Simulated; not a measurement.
# Hf2BeZn3, PBE with spin-orbit coupling: a self-consistent calculation at fixed positions

Program: an electronic-structure code (development build), plane waves with its own PAW datasets. The cell is a crystal's, with a point defect. It was generated, and needn't be a real material.

## Input

Lengths are in Å, energies in eV and positions fractional. Keys for the starting density, mixing and convergence are left out.

```yaml
crystal:
  lattice:
    - [-0.009414, 3.494365, 3.508338]
    - [3.466724, 0.012517, 3.486407]
    - [3.47888, 3.484589, 0.000361]
  atoms:
    - { symbol: Hf, position: [0.048262, 0.032629, 0.982043] }
    - { symbol: Hf, position: [0.230476, 0.235866, 0.280387] }
    - { symbol: Be, position: [0.615643, 0.590858, 0.633873] }
    - { symbol: Zn, position: [0.11604, 0.597782, 0.65345] }
    - { symbol: Zn, position: [0.582101, 0.672483, 0.122331] }
    - { symbol: Zn, position: [0.631183, 0.150416, 0.653203] }
kpoints:
  mp_grid: { grid: [5, 5, 5], shift: [0.5, 0.5, 0.0] }
magnetization:
  noncollinear: true
  spin_orbit: true
scf:
  occupations: { method: fermi_dirac }
hamiltonian:
  pseudopotentials: { kind: paw_fr }
  xc: pbe
basis:
  ecutwfc: 420
```

## Result

- Free energy: -41529.3784 eV per cell, -6921.5631 eV per atom (its zero depends on the PAW datasets)
- Energy extrapolated to zero smearing: -41529.3018 eV per cell
- Valence electrons: 90
- k-points at the start of the run: 63
- Spin: spinor wavefunctions, with every site's spin moment under 0.01 μB

Electrons near each atom are the smooth valence density's integral over a sphere (radii in Å: Hf 1.40, Be 1.31, Zn 1.40). The spheres may overlap, only waves up to 11 Å⁻¹ are summed, and the values aren't ionic charges.

| Atom | Electrons |
|---|---|
| Hf 1 | 24.28 |
| Hf 2 | 24.16 |
| Be 3 | 2.15 |
| Zn 4 | 11.93 |
| Zn 5 | 11.88 |
| Zn 6 | 11.96 |

Long-wave Fourier components of the smooth valence density, as its integral over the cell times exp(-iG·r), in electrons:

| h k l | d, Å | Re | Im |
|---|---|---|---|
| 1 0 0 | 4.041 | 13.4 | -20.3 |
| 1 1 1 | 4.027 | -3.36 | -4.37 |
| 0 0 1 | 4.026 | 11.6 | -7.74 |
| 0 1 0 | 4.007 | 14.1 | -17.6 |
| 1 1 0 | 3.497 | -2.28 | -5.47 |
| 1 0 1 | 3.483 | -3.76 | 5.72 |
| 0 1 1 | 3.478 | 5.69 | 7.59 |
| 2 1 1 | 2.476 | 32.6 | -9.49 |
| 1 0 -1 | 2.474 | 21.1 | -4.04 |
| 1 1 2 | 2.462 | 35.0 | -11.7 |
| 0 1 -1 | 2.460 | 21.2 | 4.31 |
| 1 -1 0 | 2.460 | 21.5 | 2.97 |
| 1 2 1 | 2.458 | 34.8 | -3.80 |
| 2 1 0 | 2.114 | 5.70 | 11.0 |

This state isn't known to be the ground state.
